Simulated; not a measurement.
# Pr4Si4, a composed functional +U: a self-consistent calculation at fixed positions

Program: an electronic-structure code (development build), plane waves with its own PAW datasets. The cell is a known structure type with other elements put in, at an estimated volume. It was generated, and needn't be a real material.

## Input

Lengths are in Å, energies in eV and positions fractional. Keys for the starting density, mixing and convergence are left out.

```yaml
crystal:
  lattice:
    - [0.0, 3.98667309, 0.0]
    - [3.98667309, 0.0, 0.0]
    - [1.99333604, 1.99333604, -10.83376734]
  atoms:
    - { symbol: Pr, position: [0.197, 0.197, 0.606] }
    - { symbol: Pr, position: [0.947, 0.447, 0.106] }
    - { symbol: Pr, position: [0.553, 0.053, 0.894] }
    - { symbol: Pr, position: [0.803, 0.803, 0.394] }
    - { symbol: Si, position: [0.352, 0.352, 0.296] }
    - { symbol: Si, position: [0.102, 0.602, 0.796] }
    - { symbol: Si, position: [0.398, 0.898, 0.204] }
    - { symbol: Si, position: [0.648, 0.648, 0.704] }
kpoints:
  mp_grid: { grid: [5, 5, 2], shift: [0.5, 0.5, 0.5] }
magnetization:
  spin_polarized: false
scf:
  occupations: { method: methfessel_paxton, width: 0.0103 }
hamiltonian:
  pseudopotentials: { kind: paw }
  xc: { exchange: r2scan, correlation: pbe }
  hubbard:
    projectors: all-electron-ortho-atomic
    sites: [{ species: Pr, l: f, u_eff: 3.5 }]
basis:
  ecutwfc: 500
```

## Result

- Free energy: -30343.2853 eV per cell, -3792.9107 eV per atom (its zero depends on the PAW datasets)
- Energy extrapolated to zero smearing: -30343.2853 eV per cell
- Valence electrons: 68
- k-points at the start of the run: 15
- Spin: not polarised

Electrons near each atom are the smooth valence density's integral over a sphere (radii in Å: Pr 1.40, Si 1.40). The spheres may overlap, only waves up to 11 Å⁻¹ are summed, and the values aren't ionic charges.

| Atom | Electrons |
|---|---|
| Pr 1 | 10.53 |
| Pr 2 | 10.53 |
| Pr 3 | 10.53 |
| Pr 4 | 10.53 |
| Si 5 | 3.87 |
| Si 6 | 3.87 |
| Si 7 | 3.87 |
| Si 8 | 3.87 |

Eigenvalues of the Hubbard occupation matrices (for one spin):

- Pr 1 4f: 0.00 0.01 0.01 0.01 0.01 0.01 0.97
- Pr 2 4f: 0.00 0.01 0.01 0.01 0.01 0.01 0.97
- Pr 3 4f: 0.00 0.01 0.01 0.01 0.01 0.01 0.97
- Pr 4 4f: 0.00 0.01 0.01 0.01 0.01 0.01 0.97

Long-wave Fourier components of the smooth valence density, as its integral over the cell times exp(-iG·r), in electrons:

| h k l | d, Å | Re | Im |
|---|---|---|---|
| 0 0 2 | 5.417 | -0.37 | 0.00 |
| 0 1 0 | 3.921 | 2.65 | -2.65 |
| 0 1 1 | 3.921 | 2.66 | 2.66 |
| 1 0 0 | 3.921 | 2.65 | 2.65 |
| 1 0 1 | 3.921 | 2.66 | -2.66 |
| 0 1 2 | 3.490 | -8.36 | 8.36 |
| 0 1 -1 | 3.490 | -8.36 | -8.36 |
| 1 0 2 | 3.490 | -8.36 | -8.36 |
| 1 0 -1 | 3.490 | -8.36 | 8.36 |
| 0 1 3 | 2.934 | 10.7 | 10.7 |
| 0 1 -2 | 2.934 | 10.7 | -10.7 |
| 1 0 3 | 2.934 | 10.7 | -10.7 |
| 1 0 -2 | 2.934 | 10.7 | 10.7 |
| 1 1 0 | 2.728 | -16.0 | 0.00 |

This state isn't known to be the ground state.
